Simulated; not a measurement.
# Y4Pd4Br2, r2SCAN: a self-consistent calculation at fixed positions

Program: an electronic-structure code (development build), plane waves with its own PAW datasets. The cell is a known structure type with other elements put in, at an estimated volume. It was generated, and needn't be a real material.

## Input

Lengths are in Å, energies in eV and positions fractional. Keys for the starting density, mixing and convergence are left out.

```yaml
crystal:
  lattice:
    - [7.70118503, 0.0, 0.0]
    - [0.0, 7.70118503, 0.0]
    - [0.0, 0.0, 3.66599194]
  atoms:
    - { symbol: "Y", position: [0.1734, 0.6734, 0.5] }
    - { symbol: "Y", position: [0.3266, 0.1734, 0.5] }
    - { symbol: "Y", position: [0.8266, 0.3266, 0.5] }
    - { symbol: "Y", position: [0.6734, 0.8266, 0.5] }
    - { symbol: Pd, position: [0.3749, 0.8749, 0.0] }
    - { symbol: Pd, position: [0.1251, 0.3749, 0.0] }
    - { symbol: Pd, position: [0.6251, 0.1251, 0.0] }
    - { symbol: Pd, position: [0.8749, 0.6251, 0.0] }
    - { symbol: Br, position: [0.0, 0.0, 0.0] }
    - { symbol: Br, position: [0.5, 0.5, 0.0] }
kpoints:
  mp_grid: { grid: [3, 3, 5], shift: [0.5, 0.5, 0.5] }
magnetization:
  spin_polarized: false
scf:
  occupations: { method: fermi_dirac }
  lower_state_search: "off"
hamiltonian:
  pseudopotentials: { kind: paw }
  xc: r2scan
basis:
  ecutwfc: 500
```

## Result

- Free energy: -48976.5190 eV per cell, -4897.6519 eV per atom (its zero depends on the PAW datasets)
- Energy extrapolated to zero smearing: -48976.4332 eV per cell
- Valence electrons: 130
- k-points at the start of the run: 9
- Spin: not polarised

Electrons near each atom are the smooth valence density's integral over a sphere (radii in Å: Y 1.40, Pd 1.40, Br 1.40). The spheres may overlap, only waves up to 11 Å⁻¹ are summed, and the values aren't ionic charges.

| Atom | Electrons |
|---|---|
| Y 1 | 8.85 |
| Y 2 | 8.85 |
| Y 3 | 8.85 |
| Y 4 | 8.85 |
| Pd 5 | 17.46 |
| Pd 6 | 17.46 |
| Pd 7 | 17.46 |
| Pd 8 | 17.46 |
| Br 9 | 6.10 |
| Br 10 | 6.10 |

Long-wave Fourier components of the smooth valence density, as its integral over the cell times exp(-iG·r), in electrons:

| h k l | d, Å | Re | Im |
|---|---|---|---|
| 1 1 0 | 5.446 | -28.1 | 0.00 |
| 1 -1 0 | 5.446 | -28.1 | 0.00 |
| 0 2 0 | 3.851 | -7.20 | 0.00 |
| 2 0 0 | 3.851 | -7.20 | 0.00 |
| 0 0 1 | 3.666 | 35.9 | 0.00 |
| 1 2 0 | 3.444 | 19.2 | 0.00 |
| 1 -2 0 | 3.444 | -19.2 | 0.00 |
| 2 1 0 | 3.444 | -19.2 | 0.00 |
| 2 -1 0 | 3.444 | 19.2 | 0.00 |
| 1 1 1 | 3.041 | -13.1 | 0.00 |
| 1 1 -1 | 3.041 | -13.1 | 0.00 |
| 1 -1 1 | 3.041 | -13.1 | 0.00 |
| 1 -1 -1 | 3.041 | -13.1 | 0.00 |
| 2 2 0 | 2.723 | 11.0 | 0.00 |

This state isn't known to be the ground state.
